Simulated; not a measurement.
# GeB2O6Zn, Hartree-Fock: a self-consistent calculation at fixed positions

Program: an electronic-structure code (development build), plane waves with its own PAW datasets. The cell is a known structure type with other elements put in, at an estimated volume. It was generated, and needn't be a real material.

## Input

Lengths are in Å, energies in eV and positions fractional. Keys for the starting density, mixing and convergence are left out.

```yaml
crystal:
  lattice:
    - [2.289673, 3.965828, 0.0]
    - [-2.289673, 3.965828, 0.0]
    - [-2.289673, 1.321939, 4.841702]
  atoms:
    - { symbol: Ge, position: [0.5, 0.0, 0.5] }
    - { symbol: B, position: [0.27, 0.46, 0.81] }
    - { symbol: B, position: [0.73, 0.54, 0.19] }
    - { symbol: O, position: [0.524, 0.243, 0.735] }
    - { symbol: O, position: [0.233, 0.789, 0.735] }
    - { symbol: O, position: [0.978, 0.498, 0.735] }
    - { symbol: O, position: [0.476, 0.757, 0.265] }
    - { symbol: O, position: [0.767, 0.211, 0.265] }
    - { symbol: O, position: [0.022, 0.502, 0.265] }
    - { symbol: Zn, position: [0.0, 0.0, 0.0] }
kpoints:
  mp_grid: { grid: [3, 3, 2], shift: [0, 0, 0] }
magnetization:
  spin_polarized: false
scf:
  occupations: { method: fermi_dirac, width: 0.0176 }
hamiltonian:
  pseudopotentials: { kind: paw }
  xc: hf
basis:
  ecutwfc: 420
```

## Result

The hybrid ran on the mesh above. Its free energy and density were then corrected to a 5×5×4 mesh, by adding the change that a PBE run showed between the two meshes.

- Free energy: -11199.2407 eV per cell, -1119.9241 eV per atom (its zero depends on the PAW datasets)
- Valence electrons: 68
- k-points at the start of the run: 10
- Spin: not polarised

Electrons near each atom are the smooth valence density's integral over a sphere (radii in Å: Ge 1.40, B 1.15, O 0.95, Zn 1.40). The spheres may overlap, only waves up to 11 Å⁻¹ are summed, and the values aren't ionic charges.

| Atom | Electrons |
|---|---|
| Ge 1 | 12.74 |
| B 2 | 6.32 |
| B 3 | 6.32 |
| O 4 | 6.09 |
| O 5 | 6.09 |
| O 6 | 6.09 |
| O 7 | 6.09 |
| O 8 | 6.09 |
| O 9 | 6.09 |
| Zn 10 | 11.50 |

Long-wave Fourier components of the smooth valence density, as its integral over the cell times exp(-iG·r), in electrons:

| h k l | d, Å | Re | Im |
|---|---|---|---|
| 0 0 1 | 4.842 | -3.10 | 0.00 |
| 1 1 0 | 3.826 | -0.20 | 0.00 |
| 0 1 1 | 3.826 | -0.20 | 0.00 |
| 1 0 0 | 3.826 | -0.20 | 0.00 |
| 1 0 -1 | 3.481 | 9.29 | 0.00 |
| 1 1 1 | 3.481 | 9.29 | 0.00 |
| 0 1 0 | 3.481 | 9.29 | 0.00 |
| 0 1 2 | 2.678 | 24.3 | 0.00 |
| 1 1 -1 | 2.678 | 24.3 | 0.00 |
| 1 0 1 | 2.678 | 24.3 | 0.00 |
| 0 0 2 | 2.421 | -8.52 | 0.00 |
| 1 0 -2 | 2.344 | -1.24 | 0.00 |
| 1 1 2 | 2.344 | -1.24 | 0.00 |
| 0 1 -1 | 2.344 | -1.24 | 0.00 |

This state isn't known to be the ground state.
